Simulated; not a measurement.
# Na3F6Ga, PBE: a self-consistent calculation at fixed positions

Program: an electronic-structure code (development build), plane waves with its own PAW datasets. The cell is a crystal's, with a point defect. It was generated, and needn't be a real material.

## Input

Lengths are in Å, energies in eV and positions fractional. Keys for the starting density, mixing and convergence are left out.

```yaml
crystal:
  lattice:
    - [-0.016119, 4.061499, 4.01311]
    - [3.995566, 0.008061, 3.98893]
    - [4.018097, 4.05985, -0.014471]
  atoms:
    - { symbol: Na, position: [0.252152, 0.245611, 0.253701] }
    - { symbol: Na, position: [0.744153, 0.755283, 0.748153] }
    - { symbol: Na, position: [0.001351, 0.99776, 0.996119] }
    - { symbol: F, position: [0.498482, 0.497778, 0.504256] }
    - { symbol: F, position: [0.711567, 0.290181, 0.285417] }
    - { symbol: F, position: [0.294463, 0.711022, 0.288193] }
    - { symbol: F, position: [0.289906, 0.705883, 0.706667] }
    - { symbol: F, position: [0.70447, 0.291939, 0.715457] }
    - { symbol: Ga, position: [0.28922, 0.291639, 0.703559] }
    - { symbol: F, position: [0.712755, 0.706434, 0.289557] }
kpoints:
  mp_grid: { grid: [4, 4, 4], shift: [0.5, 0.5, 0.5] }
magnetization:
  spin_polarized: false
scf:
  occupations: { method: fermi_dirac }
  lower_state_search: "off"
hamiltonian:
  pseudopotentials: { kind: paw }
  xc: pbe
total_charge: 2
basis:
  ecutwfc: 420
```

## Result

- Free energy: -13089.1997 eV per cell, -1308.9200 eV per atom (its zero depends on the PAW datasets)
- Energy extrapolated to zero smearing: -13089.0833 eV per cell
- Valence electrons: 80
- k-points at the start of the run: 32
- Spin: not polarised

Electrons near each atom are the smooth valence density's integral over a sphere (radii in Å: Na 1.40, F 0.96, Ga 1.40). The spheres may overlap, only waves up to 11 Å⁻¹ are summed, and the values aren't ionic charges.

| Atom | Electrons |
|---|---|
| Na 1 | 8.08 |
| Na 2 | 8.08 |
| Na 3 | 8.40 |
| F 4 | 6.73 |
| F 5 | 6.54 |
| F 6 | 6.54 |
| F 7 | 6.55 |
| F 8 | 6.54 |
| Ga 9 | 12.49 |
| F 10 | 6.53 |

Long-wave Fourier components of the smooth valence density, as its integral over the cell times exp(-iG·r), in electrons:

| h k l | d, Å | Re | Im |
|---|---|---|---|
| 1 0 0 | 4.666 | -9.40 | -4.25 |
| 0 0 1 | 4.663 | -9.19 | 4.31 |
| 1 1 1 | 4.640 | -8.58 | -4.07 |
| 0 1 0 | 4.628 | -8.81 | -4.16 |
| 1 0 1 | 4.057 | 16.3 | 0.64 |
| 0 1 1 | 4.015 | 16.3 | 0.17 |
| 1 1 0 | 4.008 | 8.53 | 1.98 |
| 1 1 2 | 2.856 | 20.1 | 0.65 |
| 2 1 1 | 2.855 | 13.3 | 2.16 |
| 1 -1 0 | 2.851 | 20.3 | -0.02 |
| 1 0 -1 | 2.850 | 13.4 | 2.64 |
| 0 1 -1 | 2.848 | 13.5 | 1.97 |
| 1 2 1 | 2.823 | 13.4 | 0.97 |
| 2 0 1 | 2.444 | 4.29 | -3.35 |

This state isn't known to be the ground state.
